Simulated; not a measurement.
# Eu2Sn2Ni10, PBE: a self-consistent calculation at fixed positions

Program: an electronic-structure code (development build), plane waves with its own PAW datasets. The cell is a known structure type with other elements put in, then strained and with its atoms displaced. It was generated, and needn't be a real material.

## Input

Lengths are in Å, energies in eV and positions fractional. Keys for the starting density, mixing and convergence are left out.

```yaml
crystal:
  lattice:
    - [4.981743, -0.014243, 0.027846]
    - [-2.503206, 4.241962, -0.013522]
    - [-2.438577, 1.419673, 10.185887]
  atoms:
    - { symbol: Eu, position: [0.947839, 0.969294, 0.007742] }
    - { symbol: Eu, position: [0.519689, 0.487106, 0.491356] }
    - { symbol: Sn, position: [0.101204, 0.937119, 0.328973] }
    - { symbol: Sn, position: [0.919746, 0.118672, 0.678998] }
    - { symbol: Ni, position: [0.321779, 0.666712, 0.981678] }
    - { symbol: Ni, position: [0.667531, 0.317354, 0.010737] }
    - { symbol: Ni, position: [0.184038, 0.817783, 0.584022] }
    - { symbol: Ni, position: [0.789694, 0.264409, 0.398365] }
    - { symbol: Ni, position: [0.585954, 0.43197, 0.205146] }
    - { symbol: Ni, position: [0.56318, 0.91414, 0.195932] }
    - { symbol: Ni, position: [0.0878, 0.45095, 0.203774] }
    - { symbol: Ni, position: [0.41655, 0.559495, 0.782658] }
    - { symbol: Ni, position: [0.907634, 0.526686, 0.796682] }
    - { symbol: Ni, position: [0.403625, 0.044231, 0.806223] }
kpoints:
  mp_grid: { grid: [4, 4, 2], shift: [0.0, 0.0, 0.5] }
magnetization:
  spin_polarized: false
scf:
  occupations: { method: fermi_dirac }
  lower_state_search: "off"
hamiltonian:
  pseudopotentials: { kind: paw }
  xc: pbe
basis:
  ecutwfc: 420
```

## Result

- Free energy: -87968.7271 eV per cell, -6283.4805 eV per atom (its zero depends on the PAW datasets)
- Energy extrapolated to zero smearing: -87967.7215 eV per cell
- Valence electrons: 242
- k-points at the start of the run: 16
- Spin: not polarised

Electrons near each atom are the smooth valence density's integral over a sphere (radii in Å: Eu 1.40, Sn 1.40, Ni 1.38). The spheres may overlap, only waves up to 11 Å⁻¹ are summed, and the values aren't ionic charges.

| Atom | Electrons |
|---|---|
| Eu 1 | 14.86 |
| Eu 2 | 14.85 |
| Sn 3 | 12.37 |
| Sn 4 | 12.34 |
| Ni 5 | 17.77 |
| Ni 6 | 17.73 |
| Ni 7 | 17.54 |
| Ni 8 | 17.66 |
| Ni 9 | 17.90 |
| Ni 10 | 17.81 |
| Ni 11 | 17.81 |
| Ni 12 | 17.80 |
| Ni 13 | 17.79 |
| Ni 14 | 17.86 |

Long-wave Fourier components of the smooth valence density, as its integral over the cell times exp(-iG·r), in electrons:

| h k l | d, Å | Re | Im |
|---|---|---|---|
| 0 0 1 | 10.199 | 24.1 | -1.90 |
| 0 0 2 | 5.100 | -22.3 | 1.96 |
| 1 -1 -1 | 4.257 | -17.0 | 12.0 |
| 1 0 0 | 4.247 | -15.1 | 2.48 |
| 0 1 0 | 4.195 | -22.5 | -2.88 |
| 1 -1 0 | 4.154 | -32.6 | -7.64 |
| 1 0 -1 | 4.114 | -37.1 | 0.23 |
| 0 1 1 | 4.082 | -24.0 | 6.33 |
| 1 0 1 | 3.753 | 6.80 | 4.86 |
| 1 -1 -2 | 3.736 | -6.35 | -2.26 |
| 0 1 -1 | 3.705 | 7.61 | 1.09 |
| 1 -1 1 | 3.537 | 0.92 | 10.8 |
| 1 0 -2 | 3.493 | 7.18 | 6.51 |
| 0 1 2 | 3.483 | 18.9 | -1.41 |

This state isn't known to be the ground state.
